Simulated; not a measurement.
# LaAs, r2SCAN: a self-consistent calculation at fixed positions

Program: an electronic-structure code (development build), plane waves with its own PAW datasets. The cell is a known structure type with other elements put in, at an estimated volume. It was generated, and needn't be a real material.

## Input

Lengths are in Å, energies in eV and positions fractional. Keys for the starting density, mixing and convergence are left out.

```yaml
crystal:
  lattice:
    - [0.0, 3.017221, 3.017221]
    - [3.017221, 0.0, 3.017221]
    - [3.017221, 3.017221, 0.0]
  atoms:
    - { symbol: La, position: [0.0, 0.0, 0.0] }
    - { symbol: As, position: [0.5, 0.5, 0.5] }
kpoints:
  mp_grid: { grid: [5, 5, 5], shift: [0.0, 0.0, 0.0] }
magnetization:
  spin_polarized: false
scf:
  occupations: { method: fermi_dirac }
  lower_state_search: "off"
hamiltonian:
  pseudopotentials: { kind: paw }
  xc: r2scan
basis:
  ecutwfc: 500
```

## Result

- Free energy: -11132.8260 eV per cell, -5566.4130 eV per atom (its zero depends on the PAW datasets)
- Energy extrapolated to zero smearing: -11132.8180 eV per cell
- Valence electrons: 26
- k-points at the start of the run: 10
- Spin: not polarised

Electrons near each atom are the smooth valence density's integral over a sphere (radii in Å: La 1.40, As 1.40). The spheres may overlap, only waves up to 11 Å⁻¹ are summed, and the values aren't ionic charges.

| Atom | Electrons |
|---|---|
| La 1 | 8.20 |
| As 2 | 14.31 |

Long-wave Fourier components of the smooth valence density, as its integral over the cell times exp(-iG·r), in electrons:

| h k l | d, Å | Re | Im |
|---|---|---|---|
| 0 0 1 | 3.484 | -6.15 | 0.00 |
| 0 1 0 | 3.484 | -6.15 | 0.00 |
| 1 0 0 | 3.484 | -6.15 | 0.00 |
| 1 1 1 | 3.484 | -6.15 | 0.00 |
| 0 1 1 | 3.017 | 14.2 | 0.00 |
| 1 0 1 | 3.017 | 14.2 | 0.00 |
| 1 1 0 | 3.017 | 14.2 | 0.00 |
| 0 1 -1 | 2.134 | 9.36 | 0.00 |
| 1 0 -1 | 2.134 | 9.36 | 0.00 |
| 1 1 2 | 2.134 | 9.36 | 0.00 |
| 1 2 1 | 2.134 | 9.36 | 0.00 |
| 1 -1 0 | 2.134 | 9.36 | 0.00 |
| 2 1 1 | 2.134 | 9.36 | 0.00 |
| 0 1 2 | 1.819 | -5.43 | 0.00 |

This state isn't known to be the ground state.
